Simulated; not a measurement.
# Ba2Co2Se2O2, PBE +U with spin-orbit coupling: a self-consistent calculation at fixed positions

Program: an electronic-structure code (development build), plane waves with its own PAW datasets. The cell is a known structure type with other elements put in, at an estimated volume. It was generated, and needn't be a real material.

## Input

Lengths are in Å, energies in eV and positions fractional. Keys for the starting density, mixing and convergence are left out.

```yaml
crystal:
  lattice:
    - [4.033583, 0.0, 0.0]
    - [2.016791, -6.543335, 0.0]
    - [0.0, 0.0, -6.228184]
  atoms:
    - { symbol: Ba, position: [0.39205, 0.2159, 0.75] }
    - { symbol: Ba, position: [0.60795, 0.7841, 0.25] }
    - { symbol: Co, position: [0.09778, 0.80444, 0.75], spin: 3, spin_axis: [1.0, 0.0, 0.0] }
    - { symbol: Co, position: [0.90222, 0.19556, 0.25], spin: 3, spin_axis: [1.0, 0.0, 0.0] }
    - { symbol: Se, position: [0.69394, 0.61212, 0.75] }
    - { symbol: Se, position: [0.30606, 0.38788, 0.25] }
    - { symbol: O, position: [0.0, 0.0, 0.0] }
    - { symbol: O, position: [0.0, 0.0, 0.5] }
kpoints:
  mp_grid: { grid: [5, 3, 3], shift: [0.5, 0.0, 0.0] }
magnetization:
  noncollinear: true
  spin_orbit: true
scf:
  occupations: { method: fermi_dirac }
hamiltonian:
  pseudopotentials: { kind: paw_fr }
  xc: pbe
  hubbard:
    projectors: all-electron-ortho-atomic
    sites: [{ species: Co, l: d, u: 2.38, j: 0.74 }]
basis:
  ecutwfc: 420
```

## Result

- Free energy: -34240.2453 eV per cell, -4280.0307 eV per atom (its zero depends on the PAW datasets)
- Energy extrapolated to zero smearing: -34240.2446 eV per cell
- Valence electrons: 98
- k-points at the start of the run: 45 (the crystal's symmetry wasn't imposed)
- Spin: spinor wavefunctions
- Total spin moment of the cell: about (0.0, 0.0, 0.0) μB

Electrons near each atom are the smooth valence density's integral over a sphere (radii in Å: Ba 1.40, Co 1.39, Se 1.40, O 0.95). The spheres may overlap, only waves up to 11 Å⁻¹ are summed, and the values aren't ionic charges. The spin moments are the program's own, under a smooth weight round each atom that overlaps its neighbours', so an atom can show some of a neighbour's spin and they needn't add up to the total.

| Atom | Electrons | Spin moment (x, y, z), μB |
|---|---|---|
| Ba 1 | 7.40 | 0.00, 0.00, 0.00 |
| Ba 2 | 7.40 | 0.00, 0.00, 0.00 |
| Co 3 | 16.52 | 0.00, 0.00, 2.27 |
| Co 4 | 16.52 | 0.00, 0.00, -2.27 |
| Se 5 | 15.19 | 0.00, 0.00, 0.09 |
| Se 6 | 15.19 | 0.00, 0.00, -0.09 |
| O 7 | 5.61 | 0.00, 0.00, 0.00 |
| O 8 | 5.61 | 0.00, 0.00, 0.00 |

Eigenvalues of the Hubbard occupation matrices (spin and orbital together):

- Co 3 3d: 0.18 0.19 0.19 0.98 0.98 0.98 0.99 0.99 0.99 0.99
- Co 4 3d: 0.18 0.19 0.19 0.98 0.98 0.98 0.99 0.99 0.99 0.99

Long-wave Fourier components of the smooth valence density, as its integral over the cell times exp(-iG·r), in electrons:

| h k l | d, Å | Re | Im |
|---|---|---|---|
| 0 1 0 | 6.543 | 2.86 | 0.00 |
| 0 1 1 | 4.511 | -33.2 | 0.00 |
| 0 1 -1 | 4.511 | 33.2 | 0.00 |
| 1 0 0 | 3.855 | 16.4 | 0.00 |
| 1 1 0 | 3.855 | 16.4 | 0.00 |
| 1 0 1 | 3.278 | -1.72 | 0.00 |
| 1 0 -1 | 3.278 | 1.72 | 0.00 |
| 1 1 1 | 3.278 | 1.72 | 0.00 |
| 1 1 -1 | 3.278 | -1.72 | 0.00 |
| 0 2 0 | 3.272 | -14.1 | 0.00 |
| 0 0 2 | 3.114 | -45.7 | 0.00 |
| 1 -1 0 | 2.962 | 24.2 | 0.00 |
| 1 2 0 | 2.962 | 24.2 | 0.00 |
| 0 2 1 | 2.896 | 8.37 | 0.00 |

This state isn't known to be the ground state.
